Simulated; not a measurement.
# V4O10Na2, PBEsol +U: a self-consistent calculation at fixed positions

Program: an electronic-structure code (development build), plane waves with its own PAW datasets. The cell is strained, with displaced atoms. It was generated, and needn't be a real material.

## Input

Lengths are in Å, energies in eV and positions fractional. Keys for the starting density, mixing and convergence are left out.

```yaml
crystal:
  lattice:
    - [11.49856115, 0.01267526, -0.05055482]
    - [0.00404542, 3.70463517, -0.01051069]
    - [-0.02145373, -0.01397543, 4.86676308]
  atoms:
    - { symbol: V, position: [0.09908128, 0.73884977, 0.60974689], spin: 2.0 }
    - { symbol: V, position: [0.40182352, 0.74695249, 0.61645007], spin: -2.0 }
    - { symbol: V, position: [0.59724455, 0.25405311, 0.39515733], spin: 2.0 }
    - { symbol: V, position: [0.9018391, 0.25763373, 0.39169203], spin: -2.0 }
    - { symbol: O, position: [0.24720615, 0.75292986, 0.47731084], spin: 0.0 }
    - { symbol: O, position: [0.74663789, 0.25056106, 0.52066221], spin: 0.0 }
    - { symbol: O, position: [0.11665687, 0.75253409, 0.94993349], spin: 0.0 }
    - { symbol: O, position: [0.38575744, 0.75062291, 0.95083934], spin: 0.0 }
    - { symbol: O, position: [0.61462844, 0.24075984, 0.05319537], spin: 0.0 }
    - { symbol: O, position: [0.88372902, 0.2450548, 0.06173868], spin: 0.0 }
    - { symbol: O, position: [0.07218532, 0.26265995, 0.48133025], spin: 0.0 }
    - { symbol: O, position: [0.42751146, 0.25706848, 0.4840251], spin: 0.0 }
    - { symbol: O, position: [0.5739755, 0.75009461, 0.50936322], spin: 0.0 }
    - { symbol: O, position: [0.92892014, 0.75178222, 0.51004175], spin: 0.0 }
    - { symbol: Na, position: [0.24948675, 0.25024174, 0.14313785], spin: 0.0 }
    - { symbol: Na, position: [0.74951176, 0.75543321, 0.86807402], spin: 0.0 }
kpoints:
  mp_grid: { grid: [2, 5, 4], shift: [0.5, 0.0, 0.5] }
magnetization:
  spin_polarized: true
scf:
  occupations: { method: fermi_dirac }
hamiltonian:
  pseudopotentials: { kind: paw }
  xc: pbesol
  hubbard:
    projectors: all-electron-ortho-atomic
    sites: [{ species: V, l: d, u_eff: 3.09 }]
basis:
  ecutwfc: 420
```

## Result

- Free energy: -20100.4707 eV per cell, -1256.2794 eV per atom (its zero depends on the PAW datasets)
- Energy extrapolated to zero smearing: -20100.4589 eV per cell
- Valence electrons: 130
- k-points at the start of the run: 20
- Spin: collinear
- Total spin moment of the cell: about -2.0 μB

Electrons near each atom are the smooth valence density's integral over a sphere (radii in Å: V 1.40, O 0.95, Na 1.40). The spheres may overlap, only waves up to 11 Å⁻¹ are summed, and the values aren't ionic charges. The spin moments are the program's own, from other spheres that don't overlap.

| Atom | Electrons | Spin moment, μB |
|---|---|---|
| V 1 | 13.64 | -0.27 |
| V 2 | 13.57 | -0.62 |
| V 3 | 13.65 | -0.26 |
| V 4 | 13.76 | -0.59 |
| O 5 | 5.69 | 0.12 |
| O 6 | 5.70 | 0.12 |
| O 7 | 5.63 | 0.04 |
| O 8 | 5.67 | 0.09 |
| O 9 | 5.62 | 0.04 |
| O 10 | 5.70 | 0.08 |
| O 11 | 5.71 | 0.02 |
| O 12 | 5.70 | 0.02 |
| O 13 | 5.70 | 0.02 |
| O 14 | 5.71 | 0.02 |
| Na 15 | 8.27 | 0.00 |
| Na 16 | 8.25 | 0.00 |

Long-wave Fourier components of the smooth valence density, as the integral over the cell of the density times exp(-iG·r), in electrons:

| h k l | d, Å | Re | Im |
|---|---|---|---|
| 1 0 0 | 11.498 | -0.16 | -0.10 |
| 2 0 0 | 5.749 | 3.82 | -0.54 |
| 0 0 1 | 4.867 | -34.0 | -0.81 |
| 1 0 -1 | 4.496 | -6.07 | 0.79 |
| 1 0 1 | 4.468 | 5.53 | -0.76 |
| 3 0 0 | 3.833 | -0.27 | 0.10 |
| 2 0 -1 | 3.731 | -18.9 | 0.54 |
| 0 1 0 | 3.705 | -1.23 | 0.02 |
| 2 0 1 | 3.698 | -18.5 | 0.74 |
| 1 1 0 | 3.528 | 20.1 | 0.87 |
| 1 -1 0 | 3.524 | -21.5 | 0.64 |
| 2 1 0 | 3.117 | -0.84 | 0.03 |
| 2 -1 0 | 3.111 | -1.17 | 0.40 |
| 3 0 -1 | 3.024 | -35.2 | -1.39 |

This state isn't known to be the ground state.
